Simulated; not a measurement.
# Ni2N2Br2, r2SCAN with spin-orbit coupling: a self-consistent calculation at fixed positions

Program: an electronic-structure code (development build), plane waves with its own PAW datasets. The cell is a known structure type with other elements put in, at an estimated volume. It was generated, and needn't be a real material.

## Input

Lengths are in Å, energies in eV and positions fractional. Keys for the starting density, mixing and convergence are left out.

```yaml
crystal:
  lattice:
    - [3.790205, 0.0, 0.0]
    - [0.0, 3.232339, 0.0]
    - [0.0, 0.0, 8.041758]
  atoms:
    - { symbol: Ni, position: [0.0, 0.5, 0.08], spin: 2, spin_axis: [0.0, 0.0, 1.0] }
    - { symbol: Ni, position: [0.5, 0.0, 0.92], spin: -2, spin_axis: [0.0, 0.0, 1.0] }
    - { symbol: "N", position: [0.0, 0.0, 0.95] }
    - { symbol: "N", position: [0.5, 0.5, 0.05] }
    - { symbol: Br, position: [0.0, 0.0, 0.33] }
    - { symbol: Br, position: [0.5, 0.5, 0.67] }
kpoints:
  mp_grid: { grid: [5, 6, 3], shift: [0.5, 0.0, 0.0] }
magnetization:
  noncollinear: true
  spin_orbit: true
scf:
  occupations: { method: fermi_dirac }
hamiltonian:
  pseudopotentials: { kind: paw_fr }
  xc: r2scan
basis:
  ecutwfc: 500
```

## Result

- Free energy: -18034.0106 eV per cell, -3005.6684 eV per atom (its zero depends on the PAW datasets)
- Energy extrapolated to zero smearing: -18033.9462 eV per cell
- Valence electrons: 60
- k-points at the start of the run: 90 (the crystal's symmetry wasn't imposed)
- Spin: spinor wavefunctions
- Total spin moment of the cell: about (0.0, 0.0, -1.0) μB

Electrons near each atom are the smooth valence density's integral over a sphere (radii in Å: Ni 1.38, N 1.02, Br 1.40). The spheres may overlap, only waves up to 11 Å⁻¹ are summed, and the values aren't ionic charges. The spin moments are the program's own, under a smooth weight round each atom that overlaps its neighbours', so an atom can show some of a neighbour's spin and they needn't add up to the total.

| Atom | Electrons | Spin moment (x, y, z), μB |
|---|---|---|
| Ni 1 | 18.38 | 0.00, 0.00, -0.40 |
| Ni 2 | 18.38 | 0.00, 0.00, -0.40 |
| N 3 | 4.83 | 0.00, 0.00, -0.10 |
| N 4 | 4.83 | 0.00, 0.00, -0.10 |
| Br 5 | 5.99 | 0.00, 0.00, -0.04 |
| Br 6 | 5.99 | 0.00, 0.00, -0.04 |

Long-wave Fourier components of the smooth valence density, as its integral over the cell times exp(-iG·r), in electrons:

| h k l | d, Å | Re | Im |
|---|---|---|---|
| 0 0 1 | 8.042 | 33.0 | 0.00 |
| 0 0 2 | 4.021 | 17.9 | 0.00 |
| 1 0 1 | 3.429 | 0.00 | -17.5 |
| 1 0 -1 | 3.429 | 0.00 | 17.5 |
| 0 1 1 | 2.999 | 0.00 | 10.0 |
| 0 1 -1 | 2.999 | 0.00 | -10.0 |
| 1 0 2 | 2.758 | 0.00 | -14.2 |
| 1 0 -2 | 2.758 | 0.00 | 14.2 |
| 0 0 3 | 2.681 | 9.80 | 0.00 |
| 0 1 2 | 2.519 | 0.00 | 27.3 |
| 0 1 -2 | 2.519 | 0.00 | -27.3 |
| 1 1 0 | 2.459 | -15.3 | 0.00 |
| 1 -1 0 | 2.459 | -15.3 | 0.00 |
| 1 1 1 | 2.352 | -17.2 | 0.00 |

This state isn't known to be the ground state.
